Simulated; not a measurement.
# Se6Al4, r2SCAN: a self-consistent calculation at fixed positions

Program: an electronic-structure code (development build), plane waves with its own PAW datasets. The cell matches entry 2310488 of the Crystallography Open Database, at 1.048 times its volume per atom.

## Input

Lengths are in Å, energies in eV and positions fractional. Keys for the starting density, mixing and convergence are left out.

```yaml
crystal:
  lattice:
    - [0.0, 6.835363, 0.0]
    - [5.931429, -3.417681, 0.0]
    - [3.840214, 0.0, -6.366008]
  atoms:
    - { symbol: Se, position: [0.75, 0.3334, 0.0] }
    - { symbol: Se, position: [0.5834, 0.3334, 0.5] }
    - { symbol: Se, position: [0.0833, 0.0, 0.0] }
    - { symbol: Se, position: [0.9167, 0.0, 0.5] }
    - { symbol: Se, position: [0.4166, 0.6666, 0.0] }
    - { symbol: Se, position: [0.25, 0.6666, 0.5] }
    - { symbol: Al, position: [0.4583, 0.0832, 0.875] }
    - { symbol: Al, position: [0.6249, 0.0832, 0.375] }
    - { symbol: Al, position: [0.125, 0.4166, 0.875] }
    - { symbol: Al, position: [0.2916, 0.4166, 0.375] }
kpoints:
  mp_grid: { grid: [3, 4, 3], shift: [0.0, 0.5, 0.0] }
magnetization:
  spin_polarized: false
scf:
  occupations: { method: fermi_dirac }
  lower_state_search: "off"
hamiltonian:
  pseudopotentials: { kind: paw }
  xc: r2scan
basis:
  ecutwfc: 500
```

## Result

- Free energy: -35040.0424 eV per cell, -3504.0042 eV per atom (its zero depends on the PAW datasets)
- Energy extrapolated to zero smearing: -35040.0424 eV per cell
- Valence electrons: 108
- k-points at the start of the run: 18
- Spin: not polarised

Electrons near each atom are the smooth valence density's integral over a sphere (radii in Å: Se 1.40, Al 1.40). The spheres may overlap, only waves up to 11 Å⁻¹ are summed, and the values aren't ionic charges.

| Atom | Electrons |
|---|---|
| Se 1 | 15.21 |
| Se 2 | 15.21 |
| Se 3 | 15.06 |
| Se 4 | 15.06 |
| Se 5 | 15.20 |
| Se 6 | 15.20 |
| Al 7 | 2.19 |
| Al 8 | 2.19 |
| Al 9 | 2.18 |
| Al 10 | 2.18 |

Long-wave Fourier components of the smooth valence density, as its integral over the cell times exp(-iG·r), in electrons:

| h k l | d, Å | Re | Im |
|---|---|---|---|
| 1 0 0 | 5.671 | -1.80 | -2.13 |
| 1 -1 0 | 5.671 | -1.80 | 2.13 |
| 0 1 0 | 5.079 | 0.30 | -3.05 |
| 1 0 1 | 5.013 | 1.46 | -0.21 |
| 1 -1 -1 | 5.013 | -1.46 | -0.21 |
| 1 0 -1 | 3.733 | -0.05 | -0.85 |
| 1 -1 1 | 3.733 | 0.05 | -0.85 |
| 0 1 2 | 3.687 | 1.61 | -0.02 |
| 1 1 1 | 3.422 | -0.02 | -36.9 |
| 1 -2 -1 | 3.422 | 0.02 | -36.9 |
| 2 -1 0 | 3.418 | 36.9 | 0.00 |
| 1 -1 -2 | 3.197 | 0.45 | 0.57 |
| 1 0 2 | 3.197 | 0.45 | -0.57 |
| 0 0 2 | 3.183 | 68.2 | 2.28 |

This state isn't known to be the ground state.
